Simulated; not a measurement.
# Nd2Na2C3O9, a composed functional: a self-consistent calculation at fixed positions

Program: an electronic-structure code (development build), plane waves with its own PAW datasets. The cell is a known structure type with other elements put in, then strained and with its atoms displaced. It was generated, and needn't be a real material.

## Input

Lengths are in Å, energies in eV and positions fractional. Keys for the starting density, mixing and convergence are left out.

```yaml
crystal:
  lattice:
    - [-4.994938, 0.08791, -0.038565]
    - [0.125727, -5.486321, 3.810627]
    - [-0.070315, 5.2822, 3.49382]
  atoms:
    - { symbol: Nd, position: [0.494469, 0.768106, 0.202865] }
    - { symbol: Nd, position: [0.507303, 0.206249, 0.75176] }
    - { symbol: Na, position: [0.980705, 0.926234, 0.904672] }
    - { symbol: Na, position: [0.485823, 0.614777, 0.624165] }
    - { symbol: C, position: [0.977173, 0.852204, 0.442658] }
    - { symbol: C, position: [0.995112, 0.456751, 0.879377] }
    - { symbol: O, position: [0.00474, 0.881237, 0.239259] }
    - { symbol: O, position: [0.009439, 0.272473, 0.866178] }
    - { symbol: O, position: [0.767011, 0.868844, 0.553716] }
    - { symbol: O, position: [0.243793, 0.563535, 0.853048] }
    - { symbol: O, position: [0.230935, 0.84856, 0.518763] }
    - { symbol: O, position: [0.789787, 0.553362, 0.845217] }
    - { symbol: C, position: [0.491811, 0.238139, 0.224053] }
    - { symbol: O, position: [0.505705, 0.054774, 0.067949] }
    - { symbol: O, position: [0.49754, 0.211102, 0.407861] }
    - { symbol: O, position: [0.519426, 0.416745, 0.215877] }
kpoints:
  mp_grid: { grid: [4, 3, 3], shift: [0.5, 0.0, 0.5] }
magnetization:
  spin_polarized: false
scf:
  occupations: { method: fermi_dirac }
  lower_state_search: "off"
hamiltonian:
  pseudopotentials: { kind: paw }
  xc:
    exchange: { pbe: { weight: 1.0, kappa: 0.972, mu: 0.1923 } }
    correlation: pbe
basis:
  ecutwfc: 420
```

## Result

- Free energy: -23420.3833 eV per cell, -1463.7740 eV per atom (its zero depends on the PAW datasets)
- Energy extrapolated to zero smearing: -23419.7354 eV per cell
- Valence electrons: 112
- k-points at the start of the run: 18
- Spin: not polarised

Electrons near each atom are the smooth valence density's integral over a sphere (radii in Å: Nd 1.40, Na 1.40, C 1.06, O 0.95). The spheres may overlap, only waves up to 11 Å⁻¹ are summed, and the values aren't ionic charges.

| Atom | Electrons |
|---|---|
| Nd 1 | 11.71 |
| Nd 2 | 11.70 |
| Na 3 | 8.37 |
| Na 4 | 8.71 |
| C 5 | 5.65 |
| C 6 | 5.83 |
| O 7 | 5.86 |
| O 8 | 6.08 |
| O 9 | 6.07 |
| O 10 | 5.83 |
| O 11 | 5.91 |
| O 12 | 5.97 |
| C 13 | 6.60 |
| O 14 | 6.06 |
| O 15 | 6.10 |
| O 16 | 6.09 |

Long-wave Fourier components of the smooth valence density, as its integral over the cell times exp(-iG·r), in electrons:

| h k l | d, Å | Re | Im |
|---|---|---|---|
| 0 1 0 | 6.203 | 6.22 | 8.77 |
| 0 0 1 | 5.883 | 5.51 | 7.86 |
| 0 1 -1 | 5.375 | -13.3 | 2.69 |
| 1 0 0 | 4.992 | -20.1 | 0.80 |
| 1 -1 0 | 3.951 | 6.99 | -9.69 |
| 1 1 0 | 3.830 | 9.41 | 12.7 |
| 1 0 1 | 3.822 | 8.54 | 12.7 |
| 1 0 -1 | 3.791 | 10.7 | -10.8 |
| 1 -1 1 | 3.724 | -8.94 | 1.90 |
| 0 1 1 | 3.647 | 3.03 | -17.4 |
| 1 1 -1 | 3.595 | -5.97 | -0.53 |
| 0 2 -1 | 3.291 | -2.64 | -10.1 |
| 0 1 -2 | 3.146 | 0.34 | 10.6 |
| 0 2 0 | 3.101 | -5.87 | 6.82 |

This state isn't known to be the ground state.
